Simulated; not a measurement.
# NiBr2CoNbSn, r2SCAN: a self-consistent calculation at fixed positions

Program: an electronic-structure code (development build), plane waves with its own PAW datasets. The cell is a stack of two films. It was generated, and needn't be a real material.

## Input

Lengths are in Å, energies in eV and positions fractional. Keys for the starting density, mixing and convergence are left out.

```yaml
crystal:
  lattice:
    - [3.881535, 0.072906, -0.024826]
    - [1.877625, -3.423073, -0.072402]
    - [-0.060817, 0.169688, 9.774345]
  atoms:
    - { symbol: Ni, position: [0.503621, 0.248343, 0.480436] }
    - { symbol: Br, position: [0.210342, 0.923831, 0.367618] }
    - { symbol: Br, position: [0.514959, 0.275477, 0.049671] }
    - { symbol: Co, position: [0.470872, 0.036289, 0.71452] }
    - { symbol: Nb, position: [0.16197, 0.677399, 0.899321] }
    - { symbol: Sn, position: [0.114723, 0.710343, 0.614929] }
kpoints:
  mp_grid: { grid: [5, 5, 2], shift: [0.5, 0.0, 0.5] }
magnetization:
  spin_polarized: false
scf:
  occupations: { method: fermi_dirac, width: 0.0358 }
  lower_state_search: "off"
hamiltonian:
  pseudopotentials: { kind: paw }
  xc: r2scan
basis:
  ecutwfc: 500
```

## Result

- Free energy: -27161.0539 eV per cell, -4526.8423 eV per atom (its zero depends on the PAW datasets)
- Energy extrapolated to zero smearing: -27161.0394 eV per cell
- Valence electrons: 76
- k-points at the start of the run: 25
- Spin: not polarised

Electrons near each atom are the smooth valence density's integral over a sphere (radii in Å: Ni 1.38, Br 1.40, Co 1.39, Nb 1.40, Sn 1.40). The spheres may overlap, only waves up to 11 Å⁻¹ are summed, and the values aren't ionic charges.

| Atom | Electrons |
|---|---|
| Ni 1 | 17.98 |
| Br 2 | 6.24 |
| Br 3 | 6.44 |
| Co 4 | 16.81 |
| Nb 5 | 11.40 |
| Sn 6 | 12.79 |

Long-wave Fourier components of the smooth valence density, as its integral over the cell times exp(-iG·r), in electrons:

| h k l | d, Å | Re | Im |
|---|---|---|---|
| 0 0 1 | 9.769 | -19.4 | 23.1 |
| 0 0 2 | 4.885 | 9.71 | -2.16 |
| 0 1 0 | 3.456 | 10.1 | -3.66 |
| 1 0 0 | 3.438 | -19.6 | -17.9 |
| 1 1 0 | 3.330 | -2.06 | 29.9 |
| 0 1 -1 | 3.295 | 1.70 | 2.52 |
| 0 0 3 | 3.256 | 1.88 | -5.77 |
| 1 0 1 | 3.249 | 19.1 | -2.06 |
| 1 0 -1 | 3.238 | 3.84 | 5.82 |
| 0 1 1 | 3.223 | -14.4 | 16.8 |
| 1 1 -1 | 3.180 | 10.5 | -0.74 |
| 1 1 1 | 3.125 | -5.95 | -20.1 |
| 0 1 -2 | 2.869 | -13.8 | -6.68 |
| 1 0 2 | 2.819 | -0.87 | 1.88 |

This state isn't known to be the ground state.
